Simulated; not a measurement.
# Si2Cu4O8, a composed functional: a self-consistent calculation at fixed positions

Program: an electronic-structure code (development build), plane waves with its own PAW datasets. The cell is a known structure type with other elements put in, at an estimated volume. It was generated, and needn't be a real material.

## Input

Lengths are in Å, energies in eV and positions fractional. Keys for the starting density, mixing and convergence are left out.

```yaml
crystal:
  lattice:
    - [0.0, 5.70244629, 0.0]
    - [4.95628612, -2.85122314, 0.0]
    - [0.0, 0.0, -4.46708139]
  atoms:
    - { symbol: Si, position: [0.3309, 0.6618, 0.1462] }
    - { symbol: Si, position: [0.6691, 0.3382, 0.8538] }
    - { symbol: Cu, position: [0.0, 0.0, 0.5] }
    - { symbol: Cu, position: [0.5, 0.0, 0.5] }
    - { symbol: Cu, position: [0.5, 0.5, 0.5] }
    - { symbol: Cu, position: [0.0, 0.5, 0.5] }
    - { symbol: O, position: [0.8292, 0.6584, 0.7781] }
    - { symbol: O, position: [0.1708, 0.3416, 0.2219] }
    - { symbol: O, position: [0.3337, 0.6674, 0.7837] }
    - { symbol: O, position: [0.6663, 0.3326, 0.2163] }
    - { symbol: O, position: [0.347, 0.1728, 0.7804] }
    - { symbol: O, position: [0.1742, 0.8272, 0.2196] }
    - { symbol: O, position: [0.653, 0.8272, 0.2196] }
    - { symbol: O, position: [0.8258, 0.1728, 0.7804] }
kpoints:
  mp_grid: { grid: [4, 4, 4], shift: [0.0, 0.0, 0.0] }
magnetization:
  spin_polarized: false
scf:
  occupations: { method: methfessel_paxton, width: 0.0533 }
  lower_state_search: "off"
hamiltonian:
  pseudopotentials: { kind: paw }
  xc:
    exchange: { pbe: { weight: 1.0, kappa: 1.046, mu: 0.1709 } }
    correlation: { pbe: { weight: 1.0, beta: 0.0443 } }
basis:
  ecutwfc: 420
```

## Result

- Free energy: -32225.8899 eV per cell, -2301.8493 eV per atom (its zero depends on the PAW datasets)
- Energy extrapolated to zero smearing: -32225.8895 eV per cell
- Valence electrons: 132
- k-points at the start of the run: 24
- Spin: not polarised

Electrons near each atom are the smooth valence density's integral over a sphere (radii in Å: Si 1.40, Cu 1.40, O 0.95). The spheres may overlap, only waves up to 11 Å⁻¹ are summed, and the values aren't ionic charges.

| Atom | Electrons |
|---|---|
| Si 1 | 7.81 |
| Si 2 | 7.81 |
| Cu 3 | 18.55 |
| Cu 4 | 19.30 |
| Cu 5 | 19.31 |
| Cu 6 | 19.31 |
| O 7 | 5.81 |
| O 8 | 5.81 |
| O 9 | 5.85 |
| O 10 | 5.85 |
| O 11 | 5.80 |
| O 12 | 5.80 |
| O 13 | 5.80 |
| O 14 | 5.80 |

Long-wave Fourier components of the smooth valence density, as its integral over the cell times exp(-iG·r), in electrons:

| h k l | d, Å | Re | Im |
|---|---|---|---|
| 0 1 0 | 4.956 | -3.62 | 0.00 |
| 1 0 0 | 4.943 | -3.77 | 0.00 |
| 1 -1 0 | 4.943 | -3.77 | 0.00 |
| 0 0 1 | 4.467 | -55.4 | 0.00 |
| 0 1 1 | 3.318 | 1.34 | 0.00 |
| 0 1 -1 | 3.318 | -3.20 | 0.00 |
| 1 0 1 | 3.314 | -3.62 | 0.00 |
| 1 0 -1 | 3.314 | 1.46 | 0.00 |
| 1 -1 1 | 3.314 | 1.46 | 0.00 |
| 1 -1 -1 | 3.314 | -3.62 | 0.00 |
| 1 1 0 | 2.859 | 1.87 | 0.00 |
| 1 -2 0 | 2.859 | 1.87 | 0.00 |
| 2 -1 0 | 2.851 | 1.92 | 0.00 |
| 0 2 0 | 2.478 | 36.4 | 0.00 |

This state isn't known to be the ground state.
